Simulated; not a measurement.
# CBi2O4Yb, r2SCAN: a self-consistent calculation at fixed positions

Program: an electronic-structure code (development build), plane waves with its own PAW datasets. The cell is a known structure type with other elements put in, then strained and with its atoms displaced. It was generated, and needn't be a real material.

## Input

Lengths are in Å, energies in eV and positions fractional. Keys for the starting density, mixing and convergence are left out.

```yaml
crystal:
  lattice:
    - [3.582181, -0.059478, 0.011199]
    - [-0.059478, 3.643825, 0.007271]
    - [0.025915, 0.016824, 7.989902]
  atoms:
    - { symbol: C, position: [0.959593, 0.006713, 0.474457] }
    - { symbol: Bi, position: [0.475811, 0.523904, 0.692483] }
    - { symbol: Bi, position: [0.449861, 0.500602, 0.276977] }
    - { symbol: O, position: [0.53478, 0.087289, 0.851011] }
    - { symbol: O, position: [0.97176, 0.629383, 0.809109] }
    - { symbol: O, position: [0.463582, 0.069453, 0.166398] }
    - { symbol: O, position: [0.05568, 0.449049, 0.129929] }
    - { symbol: Yb, position: [0.078404, 0.945143, 0.992749] }
kpoints:
  mp_grid: { grid: [5, 5, 3], shift: [0.0, 0.5, 0.5] }
magnetization:
  spin_polarized: false
scf:
  occupations: { method: fermi_dirac }
  lower_state_search: standard
hamiltonian:
  pseudopotentials: { kind: paw }
  xc: r2scan
basis:
  ecutwfc: 500
```

## Result

- Free energy: -41144.2635 eV per cell, -5143.0329 eV per atom (its zero depends on the PAW datasets)
- Energy extrapolated to zero smearing: -41144.1053 eV per cell
- Valence electrons: 82
- k-points at the start of the run: 38
- Spin: not polarised

Electrons near each atom are the smooth valence density's integral over a sphere (radii in Å: C 1.06, Bi 1.40, O 0.95, Yb 1.40). The spheres may overlap, only waves up to 11 Å⁻¹ are summed, and the values aren't ionic charges.

| Atom | Electrons |
|---|---|
| C 1 | 3.12 |
| Bi 2 | 13.05 |
| Bi 3 | 13.63 |
| O 4 | 5.86 |
| O 5 | 5.96 |
| O 6 | 6.03 |
| O 7 | 5.99 |
| Yb 8 | 23.02 |

Long-wave Fourier components of the smooth valence density, as its integral over the cell times exp(-iG·r), in electrons:

| h k l | d, Å | Re | Im |
|---|---|---|---|
| 0 0 1 | 7.990 | 24.1 | 0.58 |
| 0 0 2 | 3.995 | -3.47 | -1.82 |
| 0 1 0 | 3.642 | 1.92 | 4.82 |
| 1 0 0 | 3.581 | 0.50 | -13.0 |
| 0 1 1 | 3.320 | 13.3 | 3.79 |
| 0 1 -1 | 3.309 | 24.3 | 2.45 |
| 1 0 1 | 3.276 | 12.4 | -6.76 |
| 1 0 -1 | 3.260 | 21.7 | -10.4 |
| 0 1 2 | 2.697 | 24.6 | 9.83 |
| 0 1 -2 | 2.686 | 29.8 | -2.69 |
| 1 0 2 | 2.675 | 23.2 | -1.63 |
| 0 0 3 | 2.663 | 7.74 | 0.80 |
| 1 0 -2 | 2.658 | 29.3 | -6.79 |
| 1 -1 0 | 2.596 | 11.7 | -11.3 |

This state isn't known to be the ground state.
